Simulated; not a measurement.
# Ag2Te4Ga2, PBE: a self-consistent calculation at fixed positions

Program: an electronic-structure code (development build), plane waves with its own PAW datasets. The cell is strained, with displaced atoms. It was generated, and needn't be a real material.

## Input

Lengths are in Å, energies in eV and positions fractional. Keys for the starting density, mixing and convergence are left out.

```yaml
crystal:
  lattice:
    - [0.1095, 6.303936, 0.091774]
    - [6.320663, 0.1095, 0.101562]
    - [3.118656, 3.119585, -5.931274]
  atoms:
    - { symbol: Ag, position: [0.990159, 0.016717, 0.984656] }
    - { symbol: Ag, position: [0.750321, 0.252471, 0.496169] }
    - { symbol: Te, position: [0.38402, 0.370733, 0.744054] }
    - { symbol: Te, position: [0.627409, 0.118361, 0.28401] }
    - { symbol: Te, position: [0.885085, 0.858054, 0.761301] }
    - { symbol: Te, position: [0.147266, 0.627384, 0.245639] }
    - { symbol: Ga, position: [0.498585, 0.514231, 0.991153] }
    - { symbol: Ga, position: [0.256043, 0.722221, 0.505895] }
kpoints:
  mp_grid: { grid: [3, 3, 3], shift: [0.0, 0.0, 0.0] }
magnetization:
  spin_polarized: false
scf:
  occupations: { method: fermi_dirac }
  lower_state_search: "off"
hamiltonian:
  pseudopotentials: { kind: paw }
  xc: pbe
basis:
  ecutwfc: 420
```

## Result

- Free energy: -50668.2181 eV per cell, -6333.5273 eV per atom (its zero depends on the PAW datasets)
- Energy extrapolated to zero smearing: -50668.2103 eV per cell
- Valence electrons: 128
- k-points at the start of the run: 14
- Spin: not polarised

Electrons near each atom are the smooth valence density's integral over a sphere (radii in Å: Ag 1.40, Te 1.40, Ga 1.40). The spheres may overlap, only waves up to 11 Å⁻¹ are summed, and the values aren't ionic charges.

| Atom | Electrons |
|---|---|
| Ag 1 | 18.16 |
| Ag 2 | 18.27 |
| Te 3 | 14.23 |
| Te 4 | 14.20 |
| Te 5 | 14.20 |
| Te 6 | 14.21 |
| Ga 7 | 11.92 |
| Ga 8 | 11.99 |

Long-wave Fourier components of the smooth valence density, as the integral over the cell of the density times exp(-iG·r), in electrons:

| h k l | d, Å | Re | Im |
|---|---|---|---|
| 0 0 1 | 6.024 | -2.15 | 2.52 |
| 0 1 0 | 5.667 | 2.81 | -5.00 |
| 1 0 0 | 5.648 | 3.68 | 5.13 |
| 0 1 1 | 5.523 | 5.34 | 7.78 |
| 1 0 1 | 5.519 | 8.41 | -3.65 |
| 1 1 1 | 4.538 | -0.26 | -4.21 |
| 1 -1 0 | 4.386 | -0.12 | 4.77 |
| 1 1 0 | 3.701 | 49.8 | 43.6 |
| 1 1 2 | 3.552 | 41.7 | -38.5 |
| 1 -1 1 | 3.549 | 53.7 | 45.3 |
| 1 -1 -1 | 3.542 | 45.2 | -42.8 |
| 0 1 -1 | 3.438 | 5.43 | 6.46 |
| 1 0 -1 | 3.430 | 7.36 | -6.11 |
| 1 0 2 | 3.344 | -2.59 | 6.38 |

This state isn't known to be the ground state.
